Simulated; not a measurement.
# Au5In2, r2SCAN: a self-consistent calculation at fixed positions

Program: an electronic-structure code (development build), plane waves with its own PAW datasets. The cell is a crystal's, with a point defect. It was generated, and needn't be a real material.

## Input

Lengths are in Å, energies in eV and positions fractional. Keys for the starting density, mixing and convergence are left out.

```yaml
crystal:
  lattice:
    - [5.525337, -0.046774, -0.009346]
    - [-0.037856, 4.712848, 0.007441]
    - [-0.008237, 0.008103, 5.043367]
  atoms:
    - { symbol: Au, position: [0.964543, 0.510243, 0.621208] }
    - { symbol: Au, position: [0.582721, 0.9582, 0.322412] }
    - { symbol: In, position: [0.011905, 0.083122, 0.346783] }
    - { symbol: In, position: [0.461844, 0.487893, 0.720519] }
    - { symbol: Au, position: [0.704619, 0.001243, 0.757101] }
    - { symbol: Au, position: [0.735948, 0.458705, 0.209291] }
    - { symbol: Au, position: [0.229767, 0.522764, 0.101444] }
kpoints:
  mp_grid: { grid: [3, 4, 4], shift: [0.5, 0.5, 0.5] }
magnetization:
  spin_polarized: false
scf:
  occupations: { method: fermi_dirac }
  lower_state_search: "off"
hamiltonian:
  pseudopotentials: { kind: paw }
  xc: r2scan
basis:
  ecutwfc: 500
```

## Result

- Free energy: -77037.1539 eV per cell, -11005.3077 eV per atom (its zero depends on the PAW datasets)
- Energy extrapolated to zero smearing: -77037.1146 eV per cell
- Valence electrons: 121
- k-points at the start of the run: 24
- Spin: not polarised

Electrons near each atom are the smooth valence density's integral over a sphere (radii in Å: Au 1.40, In 1.40). The spheres may overlap, only waves up to 11 Å⁻¹ are summed, and the values aren't ionic charges.

| Atom | Electrons |
|---|---|
| Au 1 | 18.19 |
| Au 2 | 18.36 |
| In 3 | 11.91 |
| In 4 | 11.78 |
| Au 5 | 18.22 |
| Au 6 | 18.31 |
| Au 7 | 18.08 |

Long-wave Fourier components of the smooth valence density, as its integral over the cell times exp(-iG·r), in electrons:

| h k l | d, Å | Re | Im |
|---|---|---|---|
| 1 0 0 | 5.525 | -1.93 | 24.0 |
| 0 0 1 | 5.043 | -8.78 | -10.5 |
| 0 1 0 | 4.712 | -16.6 | -2.70 |
| 1 0 -1 | 3.731 | -4.60 | -11.9 |
| 1 0 1 | 3.719 | -9.45 | -10.9 |
| 1 -1 0 | 3.615 | -15.9 | 23.5 |
| 1 1 0 | 3.557 | -9.72 | 12.8 |
| 0 1 1 | 3.449 | -14.2 | -0.54 |
| 0 1 -1 | 3.438 | -9.35 | 2.63 |
| 1 -1 -1 | 2.944 | 7.80 | 1.43 |
| 1 -1 1 | 2.932 | -1.05 | 5.03 |
| 1 1 1 | 2.907 | -7.04 | 5.93 |
| 1 1 -1 | 2.906 | 25.5 | 11.9 |
| 2 0 0 | 2.762 | -2.01 | -13.0 |

This state isn't known to be the ground state.
